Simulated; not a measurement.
# Sr2Mg2O8, r2SCAN: a self-consistent calculation at fixed positions

Program: an electronic-structure code (development build), plane waves with its own PAW datasets. The cell is a known structure type with other elements put in, then strained and with its atoms displaced. It was generated, and needn't be a real material.

## Input

Lengths are in Å, energies in eV and positions fractional. Keys for the starting density, mixing and convergence are left out.

```yaml
crystal:
  lattice:
    - [3.755971, -0.013624, -0.037762]
    - [1.903054, -6.90659, -0.034526]
    - [0.054077, -0.012177, -5.315543]
  atoms:
    - { symbol: Sr, position: [0.335016, 0.322157, 0.952695] }
    - { symbol: Sr, position: [0.660768, 0.675593, 0.448255] }
    - { symbol: Mg, position: [0.884238, 0.169238, 0.400503] }
    - { symbol: Mg, position: [0.087583, 0.827793, 0.907711] }
    - { symbol: O, position: [0.860951, 0.304731, 0.691044] }
    - { symbol: O, position: [0.160446, 0.679762, 0.19066] }
    - { symbol: O, position: [0.051807, 0.93272, 0.560586] }
    - { symbol: O, position: [0.958452, 0.072166, 0.059545] }
    - { symbol: O, position: [0.773083, 0.422106, 0.228787] }
    - { symbol: O, position: [0.194739, 0.600026, 0.712087] }
    - { symbol: O, position: [0.432938, 0.167783, 0.386869] }
    - { symbol: O, position: [0.616302, 0.823845, 0.884829] }
kpoints:
  mp_grid: { grid: [5, 3, 4], shift: [0.0, 0.0, 0.5] }
magnetization:
  spin_polarized: false
scf:
  occupations: { method: methfessel_paxton, width: 0.0359 }
  lower_state_search: "off"
hamiltonian:
  pseudopotentials: { kind: paw }
  xc: r2scan
basis:
  ecutwfc: 500
```

## Result

- Free energy: -15501.0287 eV per cell, -1291.7524 eV per atom (its zero depends on the PAW datasets)
- Energy extrapolated to zero smearing: -15501.0287 eV per cell
- Valence electrons: 88
- k-points at the start of the run: 30
- Spin: not polarised

Electrons near each atom are the smooth valence density's integral over a sphere (radii in Å: Sr 1.40, Mg 1.40, O 0.95). The spheres may overlap, only waves up to 11 Å⁻¹ are summed, and the values aren't ionic charges.

| Atom | Electrons |
|---|---|
| Sr 1 | 8.26 |
| Sr 2 | 8.39 |
| Mg 3 | 11.55 |
| Mg 4 | 11.39 |
| O 5 | 5.51 |
| O 6 | 5.52 |
| O 7 | 5.49 |
| O 8 | 5.52 |
| O 9 | 5.55 |
| O 10 | 5.54 |
| O 11 | 5.53 |
| O 12 | 5.50 |

Long-wave Fourier components of the smooth valence density, as its integral over the cell times exp(-iG·r), in electrons:

| h k l | d, Å | Re | Im |
|---|---|---|---|
| 0 1 0 | 6.900 | 2.98 | 0.48 |
| 0 0 1 | 5.315 | -0.32 | -0.55 |
| 0 1 1 | 4.220 | -8.68 | 6.67 |
| 0 1 -1 | 4.201 | 8.69 | 5.29 |
| 1 1 0 | 3.630 | 17.2 | 1.89 |
| 1 0 0 | 3.617 | 15.8 | 1.84 |
| 0 2 0 | 3.450 | -16.7 | -1.99 |
| 1 1 1 | 3.027 | -5.70 | 8.02 |
| 1 0 1 | 3.016 | 8.01 | -7.65 |
| 1 1 -1 | 2.969 | 3.78 | 10.5 |
| 1 0 -1 | 2.965 | -5.67 | -11.6 |
| 1 2 0 | 2.919 | 2.05 | -0.12 |
| 0 2 1 | 2.900 | -14.9 | 13.3 |
| 1 -1 0 | 2.899 | -0.42 | -0.41 |

This state isn't known to be the ground state.
